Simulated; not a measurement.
# Sn2ZnNa6, r2SCAN: a self-consistent calculation at fixed positions

Program: an electronic-structure code (development build), plane waves with its own PAW datasets. The cell is strained, with displaced atoms. It was generated, and needn't be a real material.

## Input

Lengths are in Å, energies in eV and positions fractional. Keys for the starting density, mixing and convergence are left out.

```yaml
crystal:
  lattice:
    - [0.225997, 5.545019, -0.041849]
    - [5.128463, -2.564466, -0.165261]
    - [1.701333, 0.124525, -9.5296]
  atoms:
    - { symbol: Sn, position: [0.152868, 0.313065, 0.762514] }
    - { symbol: Sn, position: [0.826409, 0.765878, 0.198214] }
    - { symbol: Zn, position: [0.971041, 0.039139, 0.022753] }
    - { symbol: Na, position: [0.461593, 0.977582, 0.738897] }
    - { symbol: Na, position: [0.55619, 0.066141, 0.264757] }
    - { symbol: Na, position: [0.260777, 0.584715, 0.05299] }
    - { symbol: Na, position: [0.722479, 0.419702, 0.914763] }
    - { symbol: Na, position: [0.124473, 0.325439, 0.385221] }
    - { symbol: Na, position: [0.765457, 0.597899, 0.596864] }
kpoints:
  mp_grid: { grid: [4, 4, 2], shift: [0.0, 0.5, 0.0] }
magnetization:
  spin_polarized: false
scf:
  occupations: { method: fermi_dirac }
  lower_state_search: "off"
hamiltonian:
  pseudopotentials: { kind: paw }
  xc: r2scan
basis:
  ecutwfc: 500
```

## Result

- Free energy: -24333.6779 eV per cell, -2703.7420 eV per atom (its zero depends on the PAW datasets)
- Energy extrapolated to zero smearing: -24333.6624 eV per cell
- Valence electrons: 94
- k-points at the start of the run: 16
- Spin: not polarised

Electrons near each atom are the smooth valence density's integral over a sphere (radii in Å: Sn 1.40, Zn 1.40, Na 1.40). The spheres may overlap, only waves up to 11 Å⁻¹ are summed, and the values aren't ionic charges.

| Atom | Electrons |
|---|---|
| Sn 1 | 12.26 |
| Sn 2 | 12.70 |
| Zn 3 | 11.87 |
| Na 4 | 8.23 |
| Na 5 | 8.24 |
| Na 6 | 8.25 |
| Na 7 | 8.27 |
| Na 8 | 8.16 |
| Na 9 | 8.19 |

Long-wave Fourier components of the smooth valence density, as its integral over the cell times exp(-iG·r), in electrons:

| h k l | d, Å | Re | Im |
|---|---|---|---|
| 0 0 1 | 9.463 | 17.3 | -0.08 |
| 0 1 0 | 5.116 | -1.90 | -5.95 |
| 1 0 0 | 5.029 | 11.7 | 5.64 |
| 0 1 1 | 4.955 | 17.2 | -6.38 |
| 0 0 2 | 4.731 | -12.0 | -5.19 |
| 1 -1 0 | 4.717 | 10.5 | 8.52 |
| 1 0 1 | 4.664 | 15.7 | -2.68 |
| 1 -1 -1 | 4.377 | 1.30 | 8.40 |
| 1 0 -1 | 4.247 | -1.59 | 4.90 |
| 0 1 -1 | 4.151 | -7.13 | 10.5 |
| 1 -1 1 | 4.082 | 6.13 | -0.62 |
| 0 1 2 | 3.905 | 10.9 | -0.41 |
| 1 0 2 | 3.658 | 20.4 | 0.34 |
| 1 -1 -2 | 3.497 | 12.9 | 8.56 |

This state isn't known to be the ground state.
